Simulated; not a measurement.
# P2Br6, a composed functional: a self-consistent calculation at fixed positions

Program: an electronic-structure code (development build), plane waves with its own PAW datasets. The cell is a known structure type with other elements put in, at an estimated volume. It was generated, and needn't be a real material.

## Input

Lengths are in Å, energies in eV and positions fractional. Keys for the starting density, mixing and convergence are left out.

```yaml
crystal:
  lattice:
    - [2.824448, -2.232074, -5.38782]
    - [-0.000207, 3.599955, -5.38782]
    - [4.60834, 5.832029, 0.0]
  atoms:
    - { symbol: P, position: [0.1985, 0.603, 0.5955] }
    - { symbol: P, position: [0.8015, 0.397, 0.4045] }
    - { symbol: Br, position: [0.4307, 0.8204, 0.2466] }
    - { symbol: Br, position: [0.7489, 0.1841, 0.2466] }
    - { symbol: Br, position: [0.067, 0.5023, 0.2466] }
    - { symbol: Br, position: [0.5693, 0.1796, 0.7534] }
    - { symbol: Br, position: [0.2511, 0.8159, 0.7534] }
    - { symbol: Br, position: [0.933, 0.4977, 0.7534] }
kpoints:
  mp_grid: { grid: [4, 4, 3], shift: [0.0, 0.0, 0.0] }
magnetization:
  spin_polarized: false
scf:
  occupations: { method: fermi_dirac }
  lower_state_search: "off"
hamiltonian:
  pseudopotentials: { kind: paw }
  xc:
    exchange: { pbe: { weight: 1.0, kappa: 0.509, mu: 0.2594 } }
    correlation: pbe
basis:
  ecutwfc: 420
```

## Result

- Free energy: -18291.4167 eV per cell, -2286.4271 eV per atom (its zero depends on the PAW datasets)
- Energy extrapolated to zero smearing: -18291.4167 eV per cell
- Valence electrons: 52
- k-points at the start of the run: 26
- Spin: not polarised

Electrons near each atom are the smooth valence density's integral over a sphere (radii in Å: P 1.39, Br 1.40). The spheres may overlap, only waves up to 11 Å⁻¹ are summed, and the values aren't ionic charges.

| Atom | Electrons |
|---|---|
| P 1 | 4.41 |
| P 2 | 4.41 |
| Br 3 | 6.06 |
| Br 4 | 6.06 |
| Br 5 | 6.06 |
| Br 6 | 6.06 |
| Br 7 | 6.06 |
| Br 8 | 6.06 |

Long-wave Fourier components of the smooth valence density, as the integral over the cell of the density times exp(-iG·r), in electrons:

| h k l | d, Å | Re | Im |
|---|---|---|---|
| 0 0 1 | 6.423 | -5.64 | 0.00 |
| 1 0 0 | 5.388 | 2.16 | 0.00 |
| 0 1 1 | 5.388 | 2.16 | 0.00 |
| 1 1 0 | 5.388 | 2.16 | 0.00 |
| 0 1 0 | 4.849 | -6.69 | 0.00 |
| 1 0 -1 | 4.849 | -6.69 | 0.00 |
| 1 1 1 | 4.849 | -6.69 | 0.00 |
| 1 0 1 | 3.655 | 2.49 | 0.00 |
| 0 1 2 | 3.655 | 2.49 | 0.00 |
| 1 1 -1 | 3.655 | 2.49 | 0.00 |
| 1 -1 -1 | 3.240 | -5.72 | 0.00 |
| 1 2 1 | 3.240 | -5.72 | 0.00 |
| 2 1 0 | 3.240 | -5.72 | 0.00 |
| 0 0 2 | 3.211 | -17.4 | 0.00 |

This state isn't known to be the ground state.
